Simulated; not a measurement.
# P2Au6Se6, a composed functional: a self-consistent calculation at fixed positions

Program: an electronic-structure code (development build), plane waves with its own PAW datasets. The cell is a known structure type with other elements put in, then strained and with its atoms displaced. It was generated, and needn't be a real material.

## Input

Lengths are in Å, energies in eV and positions fractional. Keys for the starting density, mixing and convergence are left out.

```yaml
crystal:
  lattice:
    - [5.782146, 3.293021, 2.862567]
    - [-5.597133, 3.060811, 2.763987]
    - [-0.108594, -6.466147, 2.93875]
  atoms:
    - { symbol: P, position: [0.979355, 0.96488, 0.967542] }
    - { symbol: P, position: [0.481024, 0.499484, 0.462487] }
    - { symbol: Au, position: [0.477963, 0.272351, 0.959081] }
    - { symbol: Au, position: [0.922527, 0.447813, 0.286976] }
    - { symbol: Au, position: [0.260894, 0.916561, 0.461196] }
    - { symbol: Au, position: [0.429452, 0.778991, 0.992261] }
    - { symbol: Au, position: [0.797161, 0.963555, 0.445332] }
    - { symbol: Au, position: [0.979726, 0.410724, 0.7748] }
    - { symbol: Se, position: [0.572084, 0.264293, 0.290602] }
    - { symbol: Se, position: [0.262757, 0.618185, 0.274565] }
    - { symbol: Se, position: [0.239001, 0.283013, 0.594697] }
    - { symbol: Se, position: [0.736653, 0.733165, 0.078645] }
    - { symbol: Se, position: [0.784706, 0.1332, 0.783753] }
    - { symbol: Se, position: [0.081091, 0.731317, 0.740439] }
kpoints:
  mp_grid: { grid: [3, 3, 3], shift: [0.5, 0.5, 0.5] }
magnetization:
  spin_polarized: false
scf:
  occupations: { method: fermi_dirac }
  lower_state_search: "off"
hamiltonian:
  pseudopotentials: { kind: paw }
  xc: { exchange: pbe, correlation: pbe }
basis:
  ecutwfc: 420
```

## Result

- Free energy: -113217.4711 eV per cell, -8086.9622 eV per atom (its zero depends on the PAW datasets)
- Energy extrapolated to zero smearing: -113217.4672 eV per cell
- Valence electrons: 220
- k-points at the start of the run: 14
- Spin: not polarised

Electrons near each atom are the smooth valence density's integral over a sphere (radii in Å: P 1.39, Au 1.40, Se 1.40). The spheres may overlap, only waves up to 11 Å⁻¹ are summed, and the values aren't ionic charges.

| Atom | Electrons |
|---|---|
| P 1 | 4.30 |
| P 2 | 4.61 |
| Au 3 | 17.86 |
| Au 4 | 17.84 |
| Au 5 | 17.98 |
| Au 6 | 17.93 |
| Au 7 | 17.81 |
| Au 8 | 18.45 |
| Se 9 | 15.38 |
| Se 10 | 15.50 |
| Se 11 | 14.96 |
| Se 12 | 15.17 |
| Se 13 | 15.70 |
| Se 14 | 15.30 |

Long-wave Fourier components of the smooth valence density, as its integral over the cell times exp(-iG·r), in electrons:

| h k l | d, Å | Re | Im |
|---|---|---|---|
| 1 0 0 | 6.505 | 4.85 | -1.21 |
| 0 0 1 | 6.486 | -3.29 | -3.01 |
| 0 1 0 | 6.306 | -7.00 | -2.14 |
| 1 0 -1 | 5.695 | -33.7 | -7.81 |
| 1 -1 0 | 5.685 | -32.2 | 4.05 |
| 0 1 -1 | 5.495 | -30.6 | 0.51 |
| 1 -1 -1 | 4.306 | 7.47 | 0.91 |
| 1 -1 1 | 4.246 | -7.52 | -0.63 |
| 1 1 -1 | 4.151 | -1.06 | -2.23 |
| 1 0 1 | 3.954 | -17.2 | 40.8 |
| 0 1 1 | 3.931 | 0.74 | 21.3 |
| 1 1 0 | 3.874 | 1.75 | 19.8 |
| 2 -1 0 | 3.450 | -35.7 | 24.4 |
| 2 0 -1 | 3.426 | 33.2 | -8.37 |

This state isn't known to be the ground state.
